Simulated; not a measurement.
# Lu2Si2O7, r2SCAN: a self-consistent calculation at fixed positions

Program: an electronic-structure code (development build), plane waves with its own PAW datasets. The cell is strained, with displaced atoms. It was generated, and needn't be a real material.

## Input

Lengths are in Å, energies in eV and positions fractional. Keys for the starting density, mixing and convergence are left out.

```yaml
crystal:
  lattice:
    - [3.453848, 4.60464, -0.103846]
    - [3.304756, -4.490531, 0.0496]
    - [1.015209, 0.096557, -4.881163]
  atoms:
    - { symbol: Lu, position: [0.293545, 0.697692, 0.983102] }
    - { symbol: Lu, position: [0.698032, 0.283056, 0.017526] }
    - { symbol: Si, position: [0.202377, 0.185022, 0.586663] }
    - { symbol: Si, position: [0.790848, 0.791175, 0.403522] }
    - { symbol: O, position: [0.001857, 0.035073, 0.513523] }
    - { symbol: O, position: [0.366087, 0.406294, 0.294759] }
    - { symbol: O, position: [0.632465, 0.60397, 0.705883] }
    - { symbol: O, position: [0.36895, 0.096595, 0.772404] }
    - { symbol: O, position: [0.895991, 0.625449, 0.202201] }
    - { symbol: O, position: [0.622842, 0.907467, 0.181766] }
    - { symbol: O, position: [0.06771, 0.411504, 0.771833] }
kpoints:
  mp_grid: { grid: [4, 4, 4], shift: [0.0, 0.5, 0.0] }
magnetization:
  spin_polarized: false
scf:
  occupations: { method: fermi_dirac, width: 0.0236 }
  lower_state_search: "off"
hamiltonian:
  pseudopotentials: { kind: paw }
  xc: r2scan
basis:
  ecutwfc: 500
```

## Result

- Free energy: -34760.5383 eV per cell, -3160.0489 eV per atom (its zero depends on the PAW datasets)
- Energy extrapolated to zero smearing: -34760.5383 eV per cell
- Valence electrons: 100
- k-points at the start of the run: 32
- Spin: not polarised

Electrons near each atom are the smooth valence density's integral over a sphere (radii in Å: Lu 1.40, Si 1.40, O 0.95). The spheres may overlap, only waves up to 11 Å⁻¹ are summed, and the values aren't ionic charges.

| Atom | Electrons |
|---|---|
| Lu 1 | 22.86 |
| Lu 2 | 22.96 |
| Si 3 | 7.83 |
| Si 4 | 6.05 |
| O 5 | 6.18 |
| O 6 | 5.77 |
| O 7 | 5.78 |
| O 8 | 5.89 |
| O 9 | 5.90 |
| O 10 | 5.83 |
| O 11 | 5.77 |

Long-wave Fourier components of the smooth valence density, as the integral over the cell of the density times exp(-iG·r), in electrons:

| h k l | d, Å | Re | Im |
|---|---|---|---|
| 1 0 0 | 5.409 | -11.7 | 0.45 |
| 0 1 0 | 5.278 | -13.2 | -0.64 |
| 0 0 1 | 4.871 | 35.0 | 0.99 |
| 1 -1 0 | 4.544 | -20.2 | 1.55 |
| 1 0 1 | 4.024 | -5.15 | 2.77 |
| 0 1 1 | 3.880 | -9.42 | 1.86 |
| 1 -1 1 | 3.378 | -40.7 | -0.76 |
| 0 1 -1 | 3.340 | -15.0 | 1.93 |
| 1 0 -1 | 3.317 | -23.7 | 0.21 |
| 1 1 0 | 3.302 | 20.6 | 1.65 |
| 1 -1 -1 | 3.269 | -40.7 | 1.71 |
| 1 1 1 | 3.048 | 38.9 | 4.31 |
| 2 -1 0 | 2.781 | 21.9 | 0.64 |
| 1 -2 0 | 2.727 | 21.5 | -1.77 |

This state isn't known to be the ground state.
